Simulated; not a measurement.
# I2NC5H3, r2SCAN: a self-consistent calculation at fixed positions

Program: an electronic-structure code (development build), plane waves with its own PAW datasets. The cell is strained, with displaced atoms. It was generated, and needn't be a real material.

## Input

Lengths are in Å, energies in eV and positions fractional. Keys for the starting density, mixing and convergence are left out.

```yaml
crystal:
  lattice:
    - [-3.25488, 0.062656, 3.245532]
    - [3.231683, -0.002524, 3.220059]
    - [-0.093078, 8.373275, 3.315343]
  atoms:
    - { symbol: I, position: [0.043032, 0.017809, 0.659435] }
    - { symbol: I, position: [0.677355, 0.685684, 0.35382] }
    - { symbol: "N", position: [0.783363, 0.786237, 0.99836] }
    - { symbol: C, position: [0.750291, 0.733458, 0.860533] }
    - { symbol: C, position: [0.597851, 0.617836, 0.137719] }
    - { symbol: C, position: [0.527296, 0.530764, 0.842032] }
    - { symbol: C, position: [0.362605, 0.372427, 0.154717] }
    - { symbol: H, position: [0.494336, 0.495712, 0.739001] }
    - { symbol: H, position: [0.214332, 0.223556, 0.255015] }
    - { symbol: C, position: [0.322533, 0.321267, 0.999765] }
    - { symbol: H, position: [0.178968, 0.151829, 0.998742] }
kpoints:
  mp_grid: { grid: [4, 4, 2], shift: [0.0, 0.0, 0.0] }
magnetization:
  spin_polarized: false
scf:
  occupations: { method: fermi_dirac }
  lower_state_search: "off"
hamiltonian:
  pseudopotentials: { kind: paw }
  xc: r2scan
basis:
  ecutwfc: 500
```

## Result

- Free energy: -16743.7412 eV per cell, -1522.1583 eV per atom (its zero depends on the PAW datasets)
- Energy extrapolated to zero smearing: -16743.7412 eV per cell
- Valence electrons: 62
- k-points at the start of the run: 20
- Spin: not polarised

Electrons near each atom are the smooth valence density's integral over a sphere (radii in Å: I 1.40, N 1.02, C 1.06, H 0.66). The spheres may overlap, only waves up to 11 Å⁻¹ are summed, and the values aren't ionic charges.

| Atom | Electrons |
|---|---|
| I 1 | 15.19 |
| I 2 | 15.09 |
| N 3 | 5.42 |
| C 4 | 4.49 |
| C 5 | 4.37 |
| C 6 | 4.42 |
| C 7 | 4.33 |
| H 8 | 0.94 |
| H 9 | 0.93 |
| C 10 | 4.28 |
| H 11 | 0.96 |

Long-wave Fourier components of the smooth valence density, as its integral over the cell times exp(-iG·r), in electrons:

| h k l | d, Å | Re | Im |
|---|---|---|---|
| 0 0 1 | 8.341 | 0.18 | 0.87 |
| 1 0 1 | 4.462 | 0.39 | 12.6 |
| 0 1 0 | 4.401 | -0.39 | 13.7 |
| 0 1 1 | 4.400 | -1.31 | 11.2 |
| 1 0 0 | 4.399 | -1.34 | 10.9 |
| 0 0 2 | 4.170 | -5.65 | 0.74 |
| 1 0 2 | 3.591 | -17.1 | -13.9 |
| 0 1 -1 | 3.528 | -13.2 | -16.0 |
| 0 1 2 | 3.526 | -15.2 | -14.7 |
| 1 0 -1 | 3.495 | -13.7 | -15.4 |
| 1 -1 0 | 3.243 | 38.8 | -0.90 |
| 1 1 1 | 3.232 | -8.33 | 24.4 |
| 1 -1 1 | 3.043 | 2.50 | 1.12 |
| 1 1 2 | 3.033 | -2.24 | -9.11 |

This state isn't known to be the ground state.
